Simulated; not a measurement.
# Bi2O2I2, PBE: a self-consistent calculation at fixed positions

Program: an electronic-structure code (development build), plane waves with its own PAW datasets. The cell is strained, with displaced atoms. It was generated, and needn't be a real material.

## Input

Lengths are in Å, energies in eV and positions fractional. Keys for the starting density, mixing and convergence are left out.

```yaml
crystal:
  lattice:
    - [3.789236, 0.067147, -0.088717]
    - [0.067147, 4.104768, -0.024304]
    - [-0.156394, -0.042845, 6.884385]
  atoms:
    - { symbol: Bi, position: [0.995308, 0.502818, 0.130382] }
    - { symbol: Bi, position: [0.500811, 0.003885, 0.871924] }
    - { symbol: O, position: [0.004598, 0.99455, 0.000675] }
    - { symbol: O, position: [0.496346, 0.502116, 0.001592] }
    - { symbol: I, position: [0.001158, 0.492237, 0.668578] }
    - { symbol: I, position: [0.492308, 0.013789, 0.337665] }
kpoints:
  mp_grid: { grid: [5, 5, 3], shift: [0.5, 0.0, 0.5] }
magnetization:
  spin_polarized: false
scf:
  occupations: { method: fermi_dirac }
  lower_state_search: "off"
hamiltonian:
  pseudopotentials: { kind: paw }
  xc: pbe
basis:
  ecutwfc: 420
```

## Result

- Free energy: -40949.4159 eV per cell, -6824.9026 eV per atom (its zero depends on the PAW datasets)
- Energy extrapolated to zero smearing: -40949.4120 eV per cell
- Valence electrons: 76
- k-points at the start of the run: 38
- Spin: not polarised

Electrons near each atom are the smooth valence density's integral over a sphere (radii in Å: Bi 1.40, O 0.95, I 1.40). The spheres may overlap, only waves up to 11 Å⁻¹ are summed, and the values aren't ionic charges.

| Atom | Electrons |
|---|---|
| Bi 1 | 13.07 |
| Bi 2 | 13.07 |
| O 3 | 5.87 |
| O 4 | 5.88 |
| I 5 | 15.29 |
| I 6 | 15.28 |

Long-wave Fourier components of the smooth valence density, as its integral over the cell times exp(-iG·r), in electrons:

| h k l | d, Å | Re | Im |
|---|---|---|---|
| 0 0 1 | 6.878 | 13.7 | 0.09 |
| 0 1 0 | 4.103 | -0.04 | -1.52 |
| 1 0 0 | 3.785 | 0.01 | -0.61 |
| 0 1 -1 | 3.541 | -0.20 | 7.51 |
| 0 1 1 | 3.507 | -0.36 | -5.52 |
| 0 0 2 | 3.439 | -2.54 | 0.32 |
| 1 0 -1 | 3.382 | 0.51 | -6.19 |
| 1 0 1 | 3.253 | 0.04 | 6.61 |
| 1 1 0 | 2.830 | -25.3 | 0.16 |
| 1 -1 0 | 2.736 | -24.3 | -1.31 |
| 1 1 -1 | 2.656 | 7.59 | 0.32 |
| 0 1 -2 | 2.650 | 0.22 | -28.6 |
| 0 1 2 | 2.622 | 1.41 | 29.8 |
| 1 0 -2 | 2.605 | -1.29 | 28.8 |

This state isn't known to be the ground state.
